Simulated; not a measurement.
# Yb2Cl2O4H4, revPBE: a self-consistent calculation at fixed positions

Program: an electronic-structure code (development build), plane waves with its own PAW datasets. The cell is disordered. It was generated, and needn't be a real material.

## Input

Lengths are in Å, energies in eV and positions fractional. Keys for the starting density, mixing and convergence are left out.

```yaml
crystal:
  lattice:
    - [5.235621, 0.198419, 0.905194]
    - [0.522515, 5.041107, 0.574434]
    - [-0.118737, 0.563635, 5.498995]
  atoms:
    - { symbol: Yb, position: [0.223705, 0.977351, 0.413675] }
    - { symbol: Yb, position: [0.70758, 0.241097, 0.986053] }
    - { symbol: Cl, position: [0.124531, 0.568254, 0.858256] }
    - { symbol: Cl, position: [0.711556, 0.684619, 0.230862] }
    - { symbol: O, position: [0.207459, 0.070269, 0.878337] }
    - { symbol: O, position: [0.378906, 0.320903, 0.6471] }
    - { symbol: H, position: [0.569284, 0.375155, 0.391551] }
    - { symbol: H, position: [0.483623, 0.892558, 0.896258] }
    - { symbol: O, position: [0.829555, 0.330395, 0.502999] }
    - { symbol: O, position: [0.118665, 0.570141, 0.234212] }
    - { symbol: H, position: [0.457445, 0.644838, 0.773218] }
    - { symbol: H, position: [0.522974, 0.580797, 0.541386] }
kpoints:
  mp_grid: { grid: [4, 4, 4], shift: [0.5, 0.0, 0.0] }
magnetization:
  spin_polarized: false
scf:
  occupations: { method: gaussian, width: 0.0404 }
  lower_state_search: "off"
hamiltonian:
  pseudopotentials: { kind: paw }
  xc: revpbe
basis:
  ecutwfc: 420
```

## Result

- Free energy: -32098.8737 eV per cell, -2674.9061 eV per atom (its zero depends on the PAW datasets)
- Energy extrapolated to zero smearing: -32098.8707 eV per cell
- Valence electrons: 90
- k-points at the start of the run: 32
- Spin: not polarised

Electrons near each atom are the smooth valence density's integral over a sphere (radii in Å: Yb 1.40, Cl 1.28, O 0.95, H 0.66). The spheres may overlap, only waves up to 11 Å⁻¹ are summed, and the values aren't ionic charges.

| Atom | Electrons |
|---|---|
| Yb 1 | 21.87 |
| Yb 2 | 21.93 |
| Cl 3 | 6.24 |
| Cl 4 | 6.33 |
| O 5 | 5.44 |
| O 6 | 5.45 |
| H 7 | 0.53 |
| H 8 | 0.49 |
| O 9 | 5.48 |
| O 10 | 5.42 |
| H 11 | 0.59 |
| H 12 | 0.56 |

Long-wave Fourier components of the smooth valence density, as its integral over the cell times exp(-iG·r), in electrons:

| h k l | d, Å | Re | Im |
|---|---|---|---|
| 0 0 1 | 5.364 | 2.12 | -6.16 |
| 1 0 0 | 5.211 | 1.51 | -6.76 |
| 0 1 0 | 4.944 | 8.01 | -18.7 |
| 0 1 1 | 4.041 | 2.17 | -17.9 |
| 1 0 1 | 3.991 | -5.24 | 20.9 |
| 1 1 0 | 3.844 | 17.8 | -11.4 |
| 1 1 1 | 3.553 | -2.57 | 21.6 |
| 1 0 -1 | 3.527 | -2.47 | 29.4 |
| 1 -1 0 | 3.376 | -17.8 | -23.5 |
| 0 1 -1 | 3.332 | -19.6 | -7.55 |
| 1 -1 -1 | 2.925 | -9.37 | 8.45 |
| 1 1 -1 | 2.821 | 14.5 | 17.2 |
| 1 -1 1 | 2.794 | -20.0 | 12.0 |
| 0 0 2 | 2.682 | 18.1 | 18.4 |

This state isn't known to be the ground state.
